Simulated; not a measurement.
# LaPb3, r2SCAN with spin-orbit coupling: a self-consistent calculation at fixed positions

Program: an electronic-structure code (development build), plane waves with its own PAW datasets. The cell is a known structure type with other elements put in, at an estimated volume. It was generated, and needn't be a real material.

## Input

Lengths are in Å, energies in eV and positions fractional. Keys for the starting density, mixing and convergence are left out.

```yaml
crystal:
  lattice:
    - [4.856928, 0.0, 0.0]
    - [0.0, 4.856928, 0.0]
    - [0.0, 0.0, 4.856928]
  atoms:
    - { symbol: La, position: [0.0, 0.0, 0.0] }
    - { symbol: Pb, position: [0.0, 0.5, 0.5] }
    - { symbol: Pb, position: [0.5, 0.0, 0.5] }
    - { symbol: Pb, position: [0.5, 0.5, 0.0] }
kpoints:
  mp_grid: { grid: [4, 4, 4], shift: [0.5, 0.5, 0.5] }
magnetization:
  noncollinear: true
  spin_orbit: true
scf:
  occupations: { method: cold, width: 0.0336 }
hamiltonian:
  pseudopotentials: { kind: paw_fr }
  xc: r2scan
basis:
  ecutwfc: 500
```

## Result

- Free energy: -41915.4245 eV per cell, -10478.8561 eV per atom (its zero depends on the PAW datasets)
- Energy extrapolated to zero smearing: -41915.4252 eV per cell
- Valence electrons: 53
- k-points at the start of the run: 4
- Spin: spinor wavefunctions, with every site's spin moment under 0.01 μB

Electrons near each atom are the smooth valence density's integral over a sphere (radii in Å: La 1.40, Pb 1.40). The spheres may overlap, only waves up to 11 Å⁻¹ are summed, and the values aren't ionic charges.

| Atom | Electrons |
|---|---|
| La 1 | 8.21 |
| Pb 2 | 12.13 |
| Pb 3 | 12.13 |
| Pb 4 | 12.13 |

Long-wave Fourier components of the smooth valence density, as its integral over the cell times exp(-iG·r), in electrons:

| h k l | d, Å | Re | Im |
|---|---|---|---|
| 0 0 1 | 4.857 | -3.64 | 0.00 |
| 0 1 0 | 4.857 | -3.64 | 0.00 |
| 1 0 0 | 4.857 | -3.64 | 0.00 |
| 0 1 1 | 3.434 | -3.75 | 0.00 |
| 0 1 -1 | 3.434 | -3.75 | 0.00 |
| 1 0 1 | 3.434 | -3.75 | 0.00 |
| 1 0 -1 | 3.434 | -3.75 | 0.00 |
| 1 1 0 | 3.434 | -3.75 | 0.00 |
| 1 -1 0 | 3.434 | -3.75 | 0.00 |
| 1 1 1 | 2.804 | 24.3 | 0.00 |
| 1 1 -1 | 2.804 | 24.3 | 0.00 |
| 1 -1 1 | 2.804 | 24.3 | 0.00 |
| 1 -1 -1 | 2.804 | 24.3 | 0.00 |
| 0 0 2 | 2.429 | 19.9 | 0.00 |

This state isn't known to be the ground state.
